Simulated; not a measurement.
# O3RuSr2, r2SCANh: a self-consistent calculation at fixed positions

Program: an electronic-structure code (development build), plane waves with its own PAW datasets. The cell is a known structure type with other elements put in, at an estimated volume. It was generated, and needn't be a real material.

## Input

Lengths are in Å, energies in eV and positions fractional. Keys for the starting density, mixing and convergence are left out.

```yaml
crystal:
  lattice:
    - [0.0, 3.584595, 0.0]
    - [4.036341, 0.0, 0.0]
    - [2.01817, 1.792297, -6.506257]
  atoms:
    - { symbol: O, position: [0.0, 0.5, 0.0], spin: 0.0 }
    - { symbol: Ru, position: [0.0, 0.0, 0.0], spin: 2.0 }
    - { symbol: O, position: [0.161, 0.161, 0.678], spin: 0.0 }
    - { symbol: O, position: [0.839, 0.839, 0.322], spin: 0.0 }
    - { symbol: Sr, position: [0.353, 0.353, 0.294], spin: 0.0 }
    - { symbol: Sr, position: [0.647, 0.647, 0.706], spin: 0.0 }
kpoints:
  mp_grid: { grid: [3, 3, 2], shift: [0, 0, 0] }
magnetization:
  spin_polarized: true
scf:
  occupations: { method: gaussian, width: 0.0114 }
hamiltonian:
  pseudopotentials: { kind: paw }
  xc: r2scanh
basis:
  ecutwfc: 500
```

## Result

The hybrid ran on the mesh above. Its free energy and density were then corrected to a 5×5×3 mesh, by adding the change that an r2SCAN run showed between the two meshes.

- Free energy: -14710.8896 eV per cell, -2451.8149 eV per atom (its zero depends on the PAW datasets)
- Valence electrons: 54
- k-points at the start of the run: 10
- Spin: collinear
- Total spin moment of the cell: about 2.0 μB

Electrons near each atom are the smooth valence density's integral over a sphere (radii in Å: O 0.95, Ru 1.40, Sr 1.40). The spheres may overlap, only waves up to 11 Å⁻¹ are summed, and the values aren't ionic charges. The spin moments are the program's own, from other spheres that don't overlap.

| Atom | Electrons | Spin moment, μB |
|---|---|---|
| O 1 | 5.76 | 0.21 |
| Ru 2 | 15.19 | 1.27 |
| O 3 | 5.66 | 0.07 |
| O 4 | 5.66 | 0.07 |
| Sr 5 | 8.08 | -0.01 |
| Sr 6 | 8.08 | -0.01 |

Long-wave Fourier components of the smooth valence density, as its integral over the cell times exp(-iG·r), in electrons:

| h k l | d, Å | Re | Im |
|---|---|---|---|
| 0 0 1 | 6.506 | 10.4 | 0.00 |
| 0 1 0 | 3.855 | 4.74 | 0.00 |
| 0 1 1 | 3.855 | 4.74 | 0.00 |
| 1 0 0 | 3.456 | 14.1 | 0.00 |
| 1 0 1 | 3.456 | 14.1 | 0.00 |
| 0 0 2 | 3.253 | 0.46 | 0.00 |
| 0 1 2 | 2.955 | 4.56 | 0.00 |
| 0 1 -1 | 2.955 | 4.55 | 0.00 |
| 1 0 2 | 2.763 | 12.2 | 0.00 |
| 1 0 -1 | 2.763 | 12.3 | 0.00 |
| 1 1 1 | 2.680 | 20.7 | 0.00 |
| 1 -1 0 | 2.680 | 20.8 | 0.00 |
| 1 1 0 | 2.478 | -1.55 | 0.00 |
| 1 1 2 | 2.478 | -1.59 | 0.00 |

This state isn't known to be the ground state.
